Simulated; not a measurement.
# Rh2, PBE: a self-consistent calculation at fixed positions

Program: an electronic-structure code (development build), plane waves with its own PAW datasets. The cell is a known structure type with other elements put in, then strained and with its atoms displaced. It was generated, and needn't be a real material.

## Input

Lengths are in Å, energies in eV and positions fractional. Keys for the starting density, mixing and convergence are left out.

```yaml
crystal:
  lattice:
    - [2.706162, -0.009833, -0.007235]
    - [-1.361592, 2.403354, -0.031334]
    - [-0.011457, -0.063909, 4.286662]
  atoms:
    - { symbol: Rh, position: [0.289004, 0.62297, 0.206462] }
    - { symbol: Rh, position: [0.56862, 0.244815, 0.728418] }
kpoints:
  mp_grid: { grid: [8, 7, 4], shift: [0.5, 0.0, 0.0] }
magnetization:
  spin_polarized: false
scf:
  occupations: { method: fermi_dirac }
  lower_state_search: "off"
hamiltonian:
  pseudopotentials: { kind: paw }
  xc: pbe
basis:
  ecutwfc: 420
```

## Result

- Free energy: -12805.6785 eV per cell, -6402.8392 eV per atom (its zero depends on the PAW datasets)
- Energy extrapolated to zero smearing: -12805.6324 eV per cell
- Valence electrons: 34
- k-points at the start of the run: 112
- Spin: not polarised

Electrons near each atom are the smooth valence density's integral over a sphere (radii in Å: Rh 1.40). The spheres may overlap, only waves up to 11 Å⁻¹ are summed, and the values aren't ionic charges.

| Atom | Electrons |
|---|---|
| Rh 1 | 16.43 |
| Rh 2 | 16.43 |

Long-wave Fourier components of the smooth valence density, as its integral over the cell times exp(-iG·r), in electrons:

| h k l | d, Å | Re | Im |
|---|---|---|---|
| 0 0 1 | 4.285 | 1.81 | 0.38 |
| 0 1 0 | 2.398 | -5.80 | -2.56 |
| 1 -1 0 | 2.364 | -7.94 | -0.25 |
| 1 0 0 | 2.349 | -9.54 | -4.58 |
| 0 0 2 | 2.143 | -13.4 | -5.79 |
| 0 1 -1 | 2.119 | -13.4 | -2.88 |
| 1 -1 1 | 2.079 | 11.5 | 2.78 |
| 1 0 -1 | 2.077 | 9.85 | 2.44 |
| 0 1 1 | 2.067 | 10.2 | 7.28 |
| 1 -1 -1 | 2.062 | -12.5 | 2.17 |
| 1 0 1 | 2.044 | -8.85 | -6.75 |
| 0 1 -2 | 1.622 | 2.20 | 0.01 |
| 1 0 -2 | 1.599 | 6.48 | 0.25 |
| 1 -1 2 | 1.595 | 4.70 | 2.22 |

This state isn't known to be the ground state.
